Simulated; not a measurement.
# Ga4Mo12, PBE +U: a self-consistent calculation at fixed positions

Program: an electronic-structure code (development build), plane waves with its own PAW datasets. The cell matches entry 4003990 of the Crystallography Open Database, at 0.966 times its volume per atom.

## Input

Lengths are in Å, energies in eV and positions fractional. Keys for the starting density, mixing and convergence are left out.

```yaml
crystal:
  lattice:
    - [4.88734713, 4.88734713, 0.0]
    - [0.0, 4.88734713, 4.88734713]
    - [4.88734713, 0.0, 4.88734713]
  atoms:
    - { symbol: Ga, position: [0.0, 0.0, 0.0] }
    - { symbol: Ga, position: [0.5, 0.5, 0.5] }
    - { symbol: Ga, position: [0.25, 0.25, 0.25] }
    - { symbol: Ga, position: [0.75, 0.75, 0.75] }
    - { symbol: Mo, position: [0.375, 0.625, 0.875] }
    - { symbol: Mo, position: [0.875, 0.125, 0.375] }
    - { symbol: Mo, position: [0.125, 0.625, 0.375] }
    - { symbol: Mo, position: [0.625, 0.125, 0.875] }
    - { symbol: Mo, position: [0.125, 0.875, 0.625] }
    - { symbol: Mo, position: [0.625, 0.375, 0.125] }
    - { symbol: Mo, position: [0.375, 0.875, 0.125] }
    - { symbol: Mo, position: [0.875, 0.375, 0.625] }
    - { symbol: Mo, position: [0.375, 0.125, 0.625] }
    - { symbol: Mo, position: [0.875, 0.625, 0.125] }
    - { symbol: Mo, position: [0.125, 0.375, 0.875] }
    - { symbol: Mo, position: [0.625, 0.875, 0.375] }
kpoints:
  mp_grid: { grid: [3, 3, 3], shift: [0.0, 0.0, 0.0] }
magnetization:
  spin_polarized: true
scf:
  occupations: { method: fermi_dirac }
hamiltonian:
  pseudopotentials: { kind: paw }
  xc: pbe
  hubbard: { projectors: atomic, sites: [{ species: Mo, l: d, u_eff: 1.04 }] }
basis:
  ecutwfc: 420
```

## Result

- Free energy: -74593.3787 eV per cell, -4662.0862 eV per atom (its zero depends on the PAW datasets)
- Energy extrapolated to zero smearing: -74593.2492 eV per cell
- Valence electrons: 220
- k-points at the start of the run: 4
- Spin: collinear, with every site's spin moment under 0.01 μB

Electrons near each atom are the smooth valence density's integral over a sphere (radii in Å: Ga 1.40, Mo 1.40). The spheres may overlap, only waves up to 11 Å⁻¹ are summed, and the values aren't ionic charges.

| Atom | Electrons |
|---|---|
| Ga 1 | 12.61 |
| Ga 2 | 12.61 |
| Ga 3 | 12.61 |
| Ga 4 | 12.61 |
| Mo 5 | 13.04 |
| Mo 6 | 13.04 |
| Mo 7 | 13.04 |
| Mo 8 | 13.04 |
| Mo 9 | 13.04 |
| Mo 10 | 13.04 |
| Mo 11 | 13.04 |
| Mo 12 | 13.04 |
| Mo 13 | 13.04 |
| Mo 14 | 13.04 |
| Mo 15 | 13.04 |
| Mo 16 | 13.04 |

Long-wave Fourier components of the smooth valence density, as its integral over the cell times exp(-iG·r), in electrons:

| h k l | d, Å | Re | Im |
|---|---|---|---|
| 0 1 -1 | 3.456 | 3.71 | 0.00 |
| 1 2 1 | 3.456 | 3.71 | 0.00 |
| 1 -1 0 | 3.456 | 3.71 | 0.00 |
| 2 1 1 | 3.456 | 3.71 | 0.00 |
| 1 0 -1 | 3.456 | 3.71 | 0.00 |
| 1 1 2 | 3.456 | 3.71 | 0.00 |
| 2 0 2 | 2.444 | 56.2 | 0.00 |
| 2 2 0 | 2.444 | 56.2 | 0.00 |
| 0 2 2 | 2.444 | 56.2 | 0.00 |
| 1 2 -1 | 2.186 | 40.3 | 0.00 |
| 1 3 2 | 2.186 | 40.3 | 0.00 |
| 1 -1 2 | 2.186 | -40.3 | 0.00 |
| 2 3 1 | 2.186 | -40.3 | 0.00 |
| 2 -1 1 | 2.186 | 40.3 | 0.00 |

This state isn't known to be the ground state.
